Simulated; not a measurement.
# CS2HBr, r2SCAN: a self-consistent calculation at fixed positions

Program: an electronic-structure code (development build), plane waves with its own PAW datasets. The system is an isolated atom, molecule or cluster in a periodic box.

## Input

Lengths are in Å, energies in eV and positions fractional. Keys for the starting density, mixing and convergence are left out.

```yaml
crystal:
  lattice:
    - [9.845393, 0.0, 0.0]
    - [0.0, 9.948617, 0.0]
    - [0.0, 0.0, 13.42722]
  atoms:
    - { symbol: C, position: [0.455525492, 0.437504489, 0.336818225], spin: 2.0 }
    - { symbol: S, position: [0.573539565, 0.431828181, 0.442484834] }
    - { symbol: S, position: [0.478305294, 0.568171819, 0.535713285] }
    - { symbol: H, position: [0.426460435, 0.533197768, 0.326971501] }
    - { symbol: Br, position: [0.509549324, 0.459037883, 0.673028499] }
kpoints:
  mp_grid: { grid: [1, 1, 1], shift: [0.0, 0.0, 0.0] }
magnetization:
  spin_polarized: true
scf:
  occupations: { method: gaussian, width: 0.0167 }
hamiltonian:
  pseudopotentials: { kind: paw }
  xc: r2scan
basis:
  ecutwfc: 500
```

## Result

- Free energy: -4867.5564 eV per cell, -973.5113 eV per atom (its zero depends on the PAW datasets)
- Energy extrapolated to zero smearing: -4867.5564 eV per cell
- Valence electrons: 24
- k-points at the start of the run: 1
- Spin: collinear
- Total spin moment of the cell: about 0.0 μB

Electrons near each atom are the smooth valence density's integral over a sphere (radii in Å: C 1.06, S 1.32, H 0.66, Br 1.40). The spheres may overlap, only waves up to 11 Å⁻¹ are summed, and the values aren't ionic charges. The spin moments are the program's own, from other spheres that don't overlap.

| Atom | Electrons | Spin moment, μB |
|---|---|---|
| C 1 | 3.76 | 0.02 |
| S 2 | 5.48 | -0.09 |
| S 3 | 5.42 | 0.01 |
| H 4 | 0.99 | -0.01 |
| Br 5 | 6.13 | 0.02 |

Long-wave Fourier components of the smooth valence density, as its integral over the cell times exp(-iG·r), in electrons:

| h k l | d, Å | Re | Im |
|---|---|---|---|
| 0 0 1 | 13.427 | -16.5 | 0.98 |
| 0 1 0 | 9.949 | -20.7 | -2.99 |
| 1 0 0 | 9.845 | -21.3 | 0.62 |
| 0 1 1 | 7.994 | 13.1 | 0.38 |
| 0 1 -1 | 7.994 | 15.1 | 2.27 |
| 1 0 1 | 7.940 | 14.0 | -2.08 |
| 1 0 -1 | 7.940 | 15.1 | 0.17 |
| 1 1 0 | 6.998 | 19.3 | 2.08 |
| 1 -1 0 | 6.998 | 17.5 | -3.01 |
| 0 0 2 | 6.714 | 2.77 | 0.13 |
| 1 1 1 | 6.206 | -12.0 | 0.87 |
| 1 1 -1 | 6.206 | -14.8 | -1.42 |
| 1 -1 1 | 6.206 | -11.9 | 2.78 |
| 1 -1 -1 | 6.206 | -11.2 | 0.83 |

This state isn't known to be the ground state.
